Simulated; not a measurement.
# S4Ti4O12, PBE +U: a self-consistent calculation at fixed positions

Program: an electronic-structure code (development build), plane waves with its own PAW datasets. The cell is a known structure type with other elements put in, at an estimated volume. It was generated, and needn't be a real material.

## Input

Lengths are in Å, energies in eV and positions fractional. Keys for the starting density, mixing and convergence are left out.

```yaml
crystal:
  lattice:
    - [0.0, 9.38172053, 0.0]
    - [-2.70827147, 1.56362042, 4.48082365]
    - [2.70827147, 1.56362042, 4.48082365]
  atoms:
    - { symbol: S, position: [0.0, 0.0, 0.0], spin: 0.0 }
    - { symbol: S, position: [0.5, 0.5, 0.5], spin: 0.0 }
    - { symbol: S, position: [0.25, 0.25, 0.25], spin: 0.0 }
    - { symbol: S, position: [0.75, 0.75, 0.75], spin: 0.0 }
    - { symbol: Ti, position: [0.3894, 0.8318, 0.8318], spin: 1.0 }
    - { symbol: Ti, position: [0.8894, 0.3318, 0.3318], spin: 1.0 }
    - { symbol: Ti, position: [0.1394, 0.5818, 0.5818], spin: 1.0 }
    - { symbol: Ti, position: [0.6394, 0.0818, 0.0818], spin: 1.0 }
    - { symbol: O, position: [0.02885, 0.49445, 0.36845], spin: 0.0 }
    - { symbol: O, position: [0.52885, 0.99445, 0.86845], spin: 0.0 }
    - { symbol: O, position: [0.23835, 0.15895, 0.70395], spin: 0.0 }
    - { symbol: O, position: [0.73835, 0.65895, 0.20395], spin: 0.0 }
    - { symbol: O, position: [0.30135, 0.64095, 0.22195], spin: 0.0 }
    - { symbol: O, position: [0.80135, 0.14095, 0.72195], spin: 0.0 }
    - { symbol: O, position: [0.05135, 0.97195, 0.39095], spin: 0.0 }
    - { symbol: O, position: [0.55135, 0.47195, 0.89095], spin: 0.0 }
    - { symbol: O, position: [0.27885, 0.61845, 0.74445], spin: 0.0 }
    - { symbol: O, position: [0.77885, 0.11845, 0.24445], spin: 0.0 }
    - { symbol: O, position: [0.48835, 0.95395, 0.40895], spin: 0.0 }
    - { symbol: O, position: [0.98835, 0.45395, 0.90895], spin: 0.0 }
kpoints:
  mp_grid: { grid: [2, 4, 4], shift: [0.0, 0.0, 0.0] }
magnetization:
  spin_polarized: true
scf:
  occupations: { method: fermi_dirac, width: 0.0937 }
hamiltonian:
  pseudopotentials: { kind: paw }
  xc: pbe
  hubbard:
    projectors: all-electron-ortho-atomic
    sites: [{ species: Ti, l: d, u_eff: 1.85 }]
basis:
  ecutwfc: 420
```

## Result

- Free energy: -20403.6976 eV per cell, -1020.1849 eV per atom (its zero depends on the PAW datasets)
- Energy extrapolated to zero smearing: -20403.5200 eV per cell
- Valence electrons: 144
- k-points at the start of the run: 20 (the crystal's symmetry wasn't imposed)
- Spin: collinear
- Total spin moment of the cell: about 0.0 μB

Electrons near each atom are the smooth valence density's integral over a sphere (radii in Å: S 1.32, Ti 1.40, O 0.95). The spheres may overlap, only waves up to 11 Å⁻¹ are summed, and the values aren't ionic charges. The spin moments are the program's own, from other spheres that don't overlap.

| Atom | Electrons | Spin moment, μB |
|---|---|---|
| S 1 | 4.82 | 0.57 |
| S 2 | 4.82 | -0.57 |
| S 3 | 4.82 | -0.55 |
| S 4 | 4.82 | 0.55 |
| Ti 5 | 11.97 | -0.02 |
| Ti 6 | 11.97 | 0.02 |
| Ti 7 | 11.97 | 0.00 |
| Ti 8 | 11.97 | 0.00 |
| O 9 | 5.64 | -0.03 |
| O 10 | 5.64 | 0.03 |
| O 11 | 5.64 | -0.01 |
| O 12 | 5.64 | 0.01 |
| O 13 | 5.64 | -0.07 |
| O 14 | 5.64 | 0.07 |
| O 15 | 5.64 | 0.02 |
| O 16 | 5.64 | -0.02 |
| O 17 | 5.64 | -0.08 |
| O 18 | 5.64 | 0.08 |
| O 19 | 5.64 | -0.08 |
| O 20 | 5.64 | 0.08 |

Long-wave Fourier components of the smooth valence density, as its integral over the cell times exp(-iG·r), in electrons:

| h k l | d, Å | Re | Im |
|---|---|---|---|
| 1 0 -1 | 3.847 | -30.5 | 23.4 |
| 1 -1 0 | 3.847 | -30.5 | 23.4 |
| 2 1 1 | 3.847 | -30.5 | -23.4 |
| 1 1 2 | 2.732 | 20.1 | 5.78 |
| 1 2 1 | 2.732 | 20.1 | 5.79 |
| 2 -1 -1 | 2.732 | 20.1 | -5.78 |
| 0 1 -1 | 2.708 | 15.4 | 0.00 |
| 3 0 1 | 2.708 | 15.4 | -0.01 |
| 3 1 0 | 2.708 | 15.4 | 0.00 |
| 0 0 2 | 2.318 | -16.2 | 13.7 |
| 0 2 0 | 2.318 | 16.2 | -13.7 |
| 3 1 2 | 2.318 | 16.2 | -13.7 |
| 3 2 1 | 2.318 | -16.2 | 13.7 |
| 3 -1 0 | 2.318 | -16.2 | -13.7 |

This state isn't known to be the ground state.
